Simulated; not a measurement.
# Sb2Au2Eu4, a composed functional: a self-consistent calculation at fixed positions

Program: an electronic-structure code (development build), plane waves with its own PAW datasets. The cell is a known structure type with other elements put in, then strained and with its atoms displaced. It was generated, and needn't be a real material.

## Input

Lengths are in Å, energies in eV and positions fractional. Keys for the starting density, mixing and convergence are left out.

```yaml
crystal:
  lattice:
    - [4.985627, 4.067002, -0.021773]
    - [5.01402, -4.101841, 0.066672]
    - [-0.028263, 0.068316, -6.434019]
  atoms:
    - { symbol: Sb, position: [0.19957, 0.788064, 0.751019] }
    - { symbol: Sb, position: [0.823534, 0.221167, 0.245796] }
    - { symbol: Au, position: [0.462073, 0.548581, 0.030502] }
    - { symbol: Au, position: [0.489271, 0.501446, 0.503458] }
    - { symbol: Eu, position: [0.599051, 0.03124, 0.679493] }
    - { symbol: Eu, position: [0.330535, 0.992505, 0.260286] }
    - { symbol: Eu, position: [0.992163, 0.662889, 0.232838] }
    - { symbol: Eu, position: [0.994957, 0.330752, 0.738621] }
kpoints:
  mp_grid: { grid: [3, 3, 3], shift: [0.5, 0.0, 0.5] }
magnetization:
  spin_polarized: false
scf:
  occupations: { method: gaussian, width: 0.1738 }
  lower_state_search: standard
hamiltonian:
  pseudopotentials: { kind: paw }
  xc: { exchange: r2scan, correlation: pbe }
basis:
  ecutwfc: 500
```

## Result

- Free energy: -74410.9820 eV per cell, -9301.3728 eV per atom (its zero depends on the PAW datasets)
- Energy extrapolated to zero smearing: -74410.8035 eV per cell
- Valence electrons: 136
- k-points at the start of the run: 14
- Spin: not polarised

Electrons near each atom are the smooth valence density's integral over a sphere (radii in Å: Sb 1.40, Au 1.40, Eu 1.40). The spheres may overlap, only waves up to 11 Å⁻¹ are summed, and the values aren't ionic charges.

| Atom | Electrons |
|---|---|
| Sb 1 | 13.09 |
| Sb 2 | 13.07 |
| Au 3 | 17.76 |
| Au 4 | 17.73 |
| Eu 5 | 14.68 |
| Eu 6 | 14.68 |
| Eu 7 | 14.65 |
| Eu 8 | 14.63 |

Long-wave Fourier components of the smooth valence density, as its integral over the cell times exp(-iG·r), in electrons:

| h k l | d, Å | Re | Im |
|---|---|---|---|
| 0 0 1 | 6.433 | -6.60 | -4.28 |
| 0 1 0 | 6.347 | -13.6 | 2.62 |
| 1 0 0 | 6.304 | -13.4 | -8.98 |
| 1 1 0 | 5.000 | 27.0 | -5.64 |
| 0 1 -1 | 4.569 | -8.25 | 5.10 |
| 1 0 1 | 4.527 | 9.46 | -6.92 |
| 1 0 -1 | 4.478 | 2.84 | -2.50 |
| 0 1 1 | 4.469 | -2.65 | 9.24 |
| 1 -1 0 | 4.084 | -20.1 | 3.99 |
| 1 1 -1 | 3.964 | 5.88 | -0.16 |
| 1 1 1 | 3.931 | 1.39 | -5.94 |
| 1 -1 1 | 3.482 | -17.0 | -3.04 |
| 1 -1 -1 | 3.415 | 20.8 | 8.72 |
| 0 0 2 | 3.216 | -31.3 | -15.9 |

This state isn't known to be the ground state.
